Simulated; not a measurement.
# Li2Be2B2O6, r2SCAN: a self-consistent calculation at fixed positions

Program: an electronic-structure code (development build), plane waves with its own PAW datasets. The cell is strained, with displaced atoms. It was generated, and needn't be a real material.

## Input

Lengths are in Å, energies in eV and positions fractional. Keys for the starting density, mixing and convergence are left out.

```yaml
crystal:
  lattice:
    - [4.575865, -0.015218, -0.129725]
    - [2.2323, 3.905229, 0.019176]
    - [1.644201, 1.527067, 5.408797]
  atoms:
    - { symbol: Li, position: [0.748045, 0.132597, 0.151825] }
    - { symbol: Li, position: [0.254403, 0.887164, 0.838638] }
    - { symbol: Be, position: [0.35128, 0.736836, 0.349168] }
    - { symbol: Be, position: [0.652547, 0.263581, 0.639917] }
    - { symbol: B, position: [0.075088, 0.37451, 0.268436] }
    - { symbol: B, position: [0.902035, 0.620294, 0.727143] }
    - { symbol: O, position: [0.103233, 0.707276, 0.211578] }
    - { symbol: O, position: [0.86633, 0.321878, 0.796466] }
    - { symbol: O, position: [0.337572, 0.09858, 0.244136] }
    - { symbol: O, position: [0.681383, 0.913164, 0.720999] }
    - { symbol: O, position: [0.224791, 0.558487, 0.66348] }
    - { symbol: O, position: [0.724513, 0.423696, 0.327691] }
kpoints:
  mp_grid: { grid: [5, 5, 4], shift: [0.0, 0.5, 0.5] }
magnetization:
  spin_polarized: false
scf:
  occupations: { method: fermi_dirac }
  lower_state_search: "off"
hamiltonian:
  pseudopotentials: { kind: paw }
  xc: r2scan
basis:
  ecutwfc: 500
```

## Result

- Free energy: -4335.8597 eV per cell, -361.3216 eV per atom (its zero depends on the PAW datasets)
- Energy extrapolated to zero smearing: -4335.8597 eV per cell
- Valence electrons: 52
- k-points at the start of the run: 50
- Spin: not polarised

Electrons near each atom are the smooth valence density's integral over a sphere (radii in Å: Li 1.40, Be 1.31, B 1.15, O 0.95). The spheres may overlap, only waves up to 11 Å⁻¹ are summed, and the values aren't ionic charges.

| Atom | Electrons |
|---|---|
| Li 1 | 4.31 |
| Li 2 | 3.54 |
| Be 3 | 4.89 |
| Be 4 | 4.91 |
| B 5 | 5.20 |
| B 6 | 6.67 |
| O 7 | 5.94 |
| O 8 | 6.05 |
| O 9 | 6.13 |
| O 10 | 6.25 |
| O 11 | 6.03 |
| O 12 | 5.97 |

Long-wave Fourier components of the smooth valence density, as its integral over the cell times exp(-iG·r), in electrons:

| h k l | d, Å | Re | Im |
|---|---|---|---|
| 0 0 1 | 5.420 | -2.73 | -0.26 |
| 1 0 0 | 3.967 | 4.42 | 1.26 |
| 0 1 0 | 3.744 | -3.58 | -0.69 |
| 1 1 1 | 3.721 | -1.43 | -3.02 |
| 1 1 0 | 3.650 | 0.27 | 1.42 |
| 0 1 1 | 3.610 | 1.67 | -1.37 |
| 1 0 1 | 3.345 | -3.18 | 0.79 |
| 1 0 -1 | 3.074 | 7.03 | -1.43 |
| 0 1 -1 | 2.732 | 6.99 | -0.15 |
| 0 0 2 | 2.710 | -23.6 | -1.89 |
| 1 1 2 | 2.697 | 17.6 | 2.44 |
| 1 1 -1 | 2.618 | 2.39 | -0.03 |
| 0 1 2 | 2.580 | 4.73 | -1.28 |
| 1 0 2 | 2.336 | -6.68 | -0.97 |

This state isn't known to be the ground state.
